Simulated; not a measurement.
# Li5O6Re, PBE: a self-consistent calculation at fixed positions

Program: an electronic-structure code (development build), plane waves with its own PAW datasets. The cell is a slab in vacuum. It was generated, and needn't be a real material.

## Input

Lengths are in Å, energies in eV and positions fractional. Keys for the starting density, mixing and convergence are left out.

```yaml
crystal:
  lattice:
    - [5.002511, 0.0, 0.0]
    - [0.873174, 4.934411, 0.0]
    - [0.0, 0.0, 11.37401]
  atoms:
    - { symbol: Li, position: [0.104002, 0.508394, 0.131075] }
    - { symbol: Li, position: [0.182679, 0.984475, 0.259584] }
    - { symbol: Li, position: [0.56816, 0.732164, 0.084836] }
    - { symbol: Li, position: [0.74582, 0.752671, 0.316958] }
    - { symbol: O, position: [0.492873, 0.16079, 0.351394] }
    - { symbol: O, position: [0.896456, 0.880421, 0.150188] }
    - { symbol: O, position: [0.792416, 0.342699, 0.038778] }
    - { symbol: O, position: [0.407267, 0.584614, 0.238008] }
    - { symbol: O, position: [0.970218, 0.385623, 0.299404] }
    - { symbol: O, position: [0.308867, 0.113158, 0.095192] }
    - { symbol: Li, position: [0.648533, 0.244146, 0.199985] }
    - { symbol: Re, position: [0.003346, 0.029008, 0.020212] }
kpoints:
  mp_grid: { grid: [4, 4, 1], shift: [0.0, 0.5, 0.0] }
magnetization:
  spin_polarized: false
scf:
  occupations: { method: fermi_dirac }
  lower_state_search: "off"
hamiltonian:
  pseudopotentials: { kind: paw }
  xc: pbe
basis:
  ecutwfc: 420
```

## Result

- Free energy: -15290.6443 eV per cell, -1274.2204 eV per atom (its zero depends on the PAW datasets)
- Energy extrapolated to zero smearing: -15290.4320 eV per cell
- Valence electrons: 66
- k-points at the start of the run: 8
- Spin: not polarised

Electrons near each atom are the smooth valence density's integral over a sphere (radii in Å: Li 1.40, O 0.95, Re 1.40). The spheres may overlap, only waves up to 11 Å⁻¹ are summed, and the values aren't ionic charges.

| Atom | Electrons |
|---|---|
| Li 1 | 3.39 |
| Li 2 | 3.14 |
| Li 3 | 3.06 |
| Li 4 | 2.87 |
| O 5 | 5.29 |
| O 6 | 5.78 |
| O 7 | 5.75 |
| O 8 | 5.45 |
| O 9 | 5.36 |
| O 10 | 5.65 |
| Li 11 | 3.59 |
| Re 12 | 14.62 |

Long-wave Fourier components of the smooth valence density, as the integral over the cell of the density times exp(-iG·r), in electrons:

| h k l | d, Å | Re | Im |
|---|---|---|---|
| 0 0 1 | 11.374 | 26.9 | -39.3 |
| 0 0 2 | 5.687 | 0.05 | -12.3 |
| 0 1 0 | 4.934 | 10.1 | -9.39 |
| 1 0 0 | 4.926 | 9.81 | 2.53 |
| 0 1 1 | 4.527 | 7.41 | -2.82 |
| 0 1 -1 | 4.527 | 14.3 | -2.15 |
| 1 0 1 | 4.520 | 13.4 | 1.77 |
| 1 0 -1 | 4.520 | 13.5 | 1.97 |
| 1 1 0 | 3.836 | 6.95 | -3.90 |
| 0 0 3 | 3.791 | 13.2 | -6.53 |
| 0 1 2 | 3.727 | 14.8 | -9.97 |
| 0 1 -2 | 3.727 | 8.41 | -0.58 |
| 1 0 2 | 3.723 | 8.65 | -2.50 |
| 1 0 -2 | 3.723 | 10.3 | 8.72 |

This state isn't known to be the ground state.
